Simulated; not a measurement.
# Ba4Se8Ge8, r2SCAN: a self-consistent calculation at fixed positions

Program: an electronic-structure code (development build), plane waves with its own PAW datasets. The cell is disordered. It was generated, and needn't be a real material.

## Input

Lengths are in Å, energies in eV and positions fractional. Keys for the starting density, mixing and convergence are left out.

```yaml
crystal:
  lattice:
    - [7.660667, 1.131192, 0.760454]
    - [0.396446, 8.459495, -0.712055]
    - [-0.159863, -1.766731, 7.514159]
  atoms:
    - { symbol: Ba, position: [0.893054, 0.067323, 0.383995] }
    - { symbol: Ba, position: [0.437722, 0.016905, 0.390689] }
    - { symbol: Ba, position: [0.503348, 0.633981, 0.546529] }
    - { symbol: Ba, position: [0.577498, 0.326091, 0.796351] }
    - { symbol: Se, position: [0.135757, 0.532272, 0.47665] }
    - { symbol: Se, position: [0.184889, 0.330458, 0.661667] }
    - { symbol: Se, position: [0.395535, 0.124705, 0.035254] }
    - { symbol: Se, position: [0.432188, 0.672506, 0.098673] }
    - { symbol: Se, position: [0.263013, 0.445248, 0.1081] }
    - { symbol: Se, position: [0.180286, 0.776678, 0.383708] }
    - { symbol: Se, position: [0.907253, 0.327271, 0.016933] }
    - { symbol: Se, position: [0.872124, 0.461583, 0.622704] }
    - { symbol: Ge, position: [0.118541, 0.26026, 0.239242] }
    - { symbol: Ge, position: [0.905064, 0.80451, 0.598398] }
    - { symbol: Ge, position: [0.880678, 0.616038, 0.269658] }
    - { symbol: Ge, position: [0.592282, 0.281671, 0.247749] }
    - { symbol: Ge, position: [0.949199, 0.001595, 0.939577] }
    - { symbol: Ge, position: [0.614483, 0.954712, 0.773894] }
    - { symbol: Ge, position: [0.050635, 0.669346, 0.826463] }
    - { symbol: Ge, position: [0.722153, 0.768481, 0.970595] }
kpoints:
  mp_grid: { grid: [3, 3, 3], shift: [0.5, 0.5, 0.5] }
magnetization:
  spin_polarized: false
scf:
  occupations: { method: fermi_dirac }
  lower_state_search: "off"
hamiltonian:
  pseudopotentials: { kind: paw }
  xc: r2scan
basis:
  ecutwfc: 500
```

## Result

- Free energy: -102103.9251 eV per cell, -5105.1963 eV per atom (its zero depends on the PAW datasets)
- Energy extrapolated to zero smearing: -102103.7507 eV per cell
- Valence electrons: 280
- k-points at the start of the run: 14
- Spin: not polarised

Electrons near each atom are the smooth valence density's integral over a sphere (radii in Å: Ba 1.40, Se 1.40, Ge 1.40). The spheres may overlap, only waves up to 11 Å⁻¹ are summed, and the values aren't ionic charges.

| Atom | Electrons |
|---|---|
| Ba 1 | 7.50 |
| Ba 2 | 7.47 |
| Ba 3 | 7.46 |
| Ba 4 | 7.47 |
| Se 5 | 15.43 |
| Se 6 | 15.14 |
| Se 7 | 15.22 |
| Se 8 | 15.07 |
| Se 9 | 15.17 |
| Se 10 | 15.27 |
| Se 11 | 15.08 |
| Se 12 | 15.25 |
| Ge 13 | 13.11 |
| Ge 14 | 13.21 |
| Ge 15 | 12.77 |
| Ge 16 | 12.82 |
| Ge 17 | 12.77 |
| Ge 18 | 13.14 |
| Ge 19 | 12.94 |
| Ge 20 | 12.79 |

Long-wave Fourier components of the smooth valence density, as its integral over the cell times exp(-iG·r), in electrons:

| h k l | d, Å | Re | Im |
|---|---|---|---|
| 0 1 0 | 7.907 | -33.0 | 3.13 |
| 1 0 0 | 7.608 | 33.3 | -7.74 |
| 0 0 1 | 7.299 | 12.8 | -12.0 |
| 0 1 -1 | 6.516 | 28.8 | -26.9 |
| 1 1 0 | 6.150 | -39.3 | 29.0 |
| 1 0 1 | 5.567 | -51.4 | 22.3 |
| 1 1 -1 | 5.145 | 12.3 | 10.1 |
| 1 0 -1 | 5.011 | 1.87 | -1.38 |
| 1 -1 0 | 4.993 | -11.7 | 12.5 |
| 1 -1 1 | 4.773 | 18.9 | 20.0 |
| 0 1 1 | 4.664 | 3.28 | -7.33 |
| 1 1 1 | 4.359 | -10.5 | -29.7 |
| 0 2 -1 | 4.071 | 12.5 | -27.5 |
| 0 2 0 | 3.953 | -20.2 | 6.26 |

This state isn't known to be the ground state.
